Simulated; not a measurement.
# SnP, r2SCAN: a self-consistent calculation at fixed positions

Program: an electronic-structure code (development build), plane waves with its own PAW datasets. The cell is a known structure type with other elements put in, then strained and with its atoms displaced. It was generated, and needn't be a real material.

## Input

Lengths are in Å, energies in eV and positions fractional. Keys for the starting density, mixing and convergence are left out.

```yaml
crystal:
  lattice:
    - [-0.024645, 3.018677, 2.999044]
    - [2.932412, 0.012305, 2.962095]
    - [2.937108, 2.986423, 0.007609]
  atoms:
    - { symbol: Sn, position: [0.972377, 0.997644, 0.057536] }
    - { symbol: P, position: [0.26405, 0.240999, 0.224619] }
kpoints:
  mp_grid: { grid: [5, 5, 5], shift: [0.0, 0.0, 0.0] }
magnetization:
  spin_polarized: false
scf:
  occupations: { method: fermi_dirac, width: 0.0228 }
  lower_state_search: "off"
hamiltonian:
  pseudopotentials: { kind: paw }
  xc: r2scan
basis:
  ecutwfc: 500
```

## Result

- Free energy: -6797.0701 eV per cell, -3398.5350 eV per atom (its zero depends on the PAW datasets)
- Energy extrapolated to zero smearing: -6797.0685 eV per cell
- Valence electrons: 19
- k-points at the start of the run: 63
- Spin: not polarised

Electrons near each atom are the smooth valence density's integral over a sphere (radii in Å: Sn 1.40, P 1.39). The spheres may overlap, only waves up to 11 Å⁻¹ are summed, and the values aren't ionic charges.

| Atom | Electrons |
|---|---|
| Sn 1 | 12.33 |
| P 2 | 4.57 |

Long-wave Fourier components of the smooth valence density, as the integral over the cell of the density times exp(-iG·r), in electrons:

| h k l | d, Å | Re | Im |
|---|---|---|---|
| 1 0 0 | 3.469 | 8.72 | -0.78 |
| 1 1 1 | 3.431 | 8.57 | 0.75 |
| 0 0 1 | 3.420 | 8.78 | -5.45 |
| 0 1 0 | 3.412 | 9.10 | -2.15 |
| 1 0 1 | 2.996 | 6.23 | -1.66 |
| 1 1 0 | 2.976 | 6.20 | 1.58 |
| 0 1 1 | 2.947 | 5.89 | -3.10 |
| 2 1 1 | 2.127 | 6.16 | 0.03 |
| 1 -1 0 | 2.108 | 6.00 | 0.82 |
| 1 0 -1 | 2.104 | 5.24 | 2.76 |
| 0 1 -1 | 2.096 | 5.61 | 2.01 |
| 1 1 2 | 2.094 | 5.20 | -2.73 |
| 1 2 1 | 2.084 | 5.86 | -0.79 |
| 2 0 1 | 1.815 | 4.51 | -0.04 |

This state isn't known to be the ground state.
